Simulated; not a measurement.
# P3Cu3Hf3Se2F2Gd2, PBE: a self-consistent calculation at fixed positions

Program: an electronic-structure code (development build), plane waves with its own PAW datasets. The cell is a stack of two films. It was generated, and needn't be a real material.

## Input

Lengths are in Å, energies in eV and positions fractional. Keys for the starting density, mixing and convergence are left out.

```yaml
crystal:
  lattice:
    - [7.060045, -0.030389, -0.009444]
    - [0.509539, -3.703871, -0.039386]
    - [-0.016993, 0.130903, 12.595259]
  atoms:
    - { symbol: P, position: [0.464475, 0.04824, 0.063248] }
    - { symbol: P, position: [0.260338, 0.673721, 0.292387] }
    - { symbol: P, position: [0.027043, 0.315892, 0.532915] }
    - { symbol: Cu, position: [0.766692, 0.879945, 0.145378] }
    - { symbol: Cu, position: [0.519662, 0.592025, 0.368416] }
    - { symbol: Cu, position: [0.340767, 0.128632, 0.578725] }
    - { symbol: Hf, position: [0.208646, 0.683309, 0.079524] }
    - { symbol: Hf, position: [0.960574, 0.322597, 0.314636] }
    - { symbol: Hf, position: [0.745967, 0.944036, 0.54376] }
    - { symbol: Se, position: [0.193679, 0.257316, 0.906637] }
    - { symbol: Se, position: [0.893297, 0.73261, 0.747328] }
    - { symbol: F, position: [0.534018, 0.257159, 0.75419] }
    - { symbol: F, position: [0.550548, 0.745142, 0.885153] }
    - { symbol: Gd, position: [0.765613, 0.208286, 0.898788] }
    - { symbol: Gd, position: [0.305229, 0.759032, 0.740691] }
kpoints:
  mp_grid: { grid: [3, 5, 2], shift: [0.5, 0.5, 0.5] }
magnetization:
  spin_polarized: false
scf:
  occupations: { method: fermi_dirac }
  lower_state_search: "off"
hamiltonian:
  pseudopotentials: { kind: paw }
  xc: pbe
basis:
  ecutwfc: 420
```

## Result

- Free energy: -100517.3618 eV per cell, -6701.1575 eV per atom (its zero depends on the PAW datasets)
- Energy extrapolated to zero smearing: -100516.4382 eV per cell
- Valence electrons: 232
- k-points at the start of the run: 15
- Spin: not polarised

Electrons near each atom are the smooth valence density's integral over a sphere (radii in Å: P 1.39, Cu 1.40, Hf 1.40, Se 1.40, F 0.96, Gd 1.40). The spheres may overlap, only waves up to 11 Å⁻¹ are summed, and the values aren't ionic charges.

| Atom | Electrons |
|---|---|
| P 1 | 4.53 |
| P 2 | 4.70 |
| P 3 | 4.51 |
| Cu 4 | 18.24 |
| Cu 5 | 18.44 |
| Cu 6 | 18.49 |
| Hf 7 | 23.89 |
| Hf 8 | 23.64 |
| Hf 9 | 23.66 |
| Se 10 | 15.13 |
| Se 11 | 15.16 |
| F 12 | 6.70 |
| F 13 | 6.71 |
| Gd 14 | 15.85 |
| Gd 15 | 15.91 |

Long-wave Fourier components of the smooth valence density, as its integral over the cell times exp(-iG·r), in electrons:

| h k l | d, Å | Re | Im |
|---|---|---|---|
| 0 0 1 | 12.593 | -0.33 | 9.69 |
| 1 0 0 | 6.990 | 2.54 | 5.39 |
| 0 0 2 | 6.297 | -2.38 | 1.26 |
| 1 0 1 | 6.112 | 19.3 | -32.4 |
| 1 0 -1 | 6.111 | 3.75 | -2.59 |
| 1 0 2 | 4.679 | -24.9 | -3.86 |
| 1 0 -2 | 4.678 | -1.42 | -4.60 |
| 0 0 3 | 4.198 | -3.95 | 0.59 |
| 0 1 0 | 3.701 | 12.7 | 14.7 |
| 1 0 3 | 3.599 | -12.2 | -21.8 |
| 1 0 -3 | 3.598 | 20.5 | -33.9 |
| 0 1 -1 | 3.571 | -14.0 | -11.2 |
| 0 1 1 | 3.531 | -4.39 | 33.9 |
| 2 0 0 | 3.495 | -40.1 | 20.7 |

This state isn't known to be the ground state.
